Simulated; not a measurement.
# MgC2, r2SCAN: a self-consistent calculation at fixed positions

Program: an electronic-structure code (development build), plane waves with its own PAW datasets. The cell is a known structure type with other elements put in, then strained and with its atoms displaced. It was generated, and needn't be a real material.

## Input

Lengths are in Å, energies in eV and positions fractional. Keys for the starting density, mixing and convergence are left out.

```yaml
crystal:
  lattice:
    - [1.561011, 2.782889, -0.015401]
    - [-1.567639, 2.786716, 0.047494]
    - [-0.071716, 0.021127, 3.431036]
  atoms:
    - { symbol: Mg, position: [0.032857, 0.946813, 0.955755] }
    - { symbol: C, position: [0.284532, 0.396155, 0.433267] }
    - { symbol: C, position: [0.623271, 0.655393, 0.483013] }
kpoints:
  mp_grid: { grid: [7, 7, 5], shift: [0.0, 0.0, 0.5] }
magnetization:
  spin_polarized: false
scf:
  occupations: { method: fermi_dirac }
  lower_state_search: "off"
hamiltonian:
  pseudopotentials: { kind: paw }
  xc: r2scan
basis:
  ecutwfc: 500
```

## Result

- Free energy: -2425.2132 eV per cell, -808.4044 eV per atom (its zero depends on the PAW datasets)
- Energy extrapolated to zero smearing: -2425.1943 eV per cell
- Valence electrons: 18
- k-points at the start of the run: 123
- Spin: not polarised

Electrons near each atom are the smooth valence density's integral over a sphere (radii in Å: Mg 1.40, C 1.06). The spheres may overlap, only waves up to 11 Å⁻¹ are summed, and the values aren't ionic charges.

| Atom | Electrons |
|---|---|
| Mg 1 | 9.20 |
| C 2 | 3.72 |
| C 3 | 3.71 |

Long-wave Fourier components of the smooth valence density, as its integral over the cell times exp(-iG·r), in electrons:

| h k l | d, Å | Re | Im |
|---|---|---|---|
| 0 0 1 | 3.429 | 2.29 | 0.73 |
| 1 1 0 | 2.785 | 5.46 | 0.71 |
| 0 1 0 | 2.729 | 3.54 | 2.74 |
| 1 0 0 | 2.724 | 4.64 | -2.04 |
| 0 1 1 | 2.180 | 6.44 | 3.64 |
| 1 1 1 | 2.174 | 6.73 | 2.87 |
| 1 0 -1 | 2.165 | 7.10 | -2.76 |
| 1 1 -1 | 2.149 | 6.24 | -0.94 |
| 1 0 1 | 2.102 | 6.60 | 0.84 |
| 0 1 -1 | 2.093 | 7.72 | -0.50 |
| 0 0 2 | 1.714 | 5.27 | 3.25 |
| 1 2 0 | 1.598 | 5.44 | 2.13 |
| 2 1 0 | 1.595 | 5.92 | 0.09 |
| 1 -1 0 | 1.563 | 4.98 | -2.01 |

This state isn't known to be the ground state.
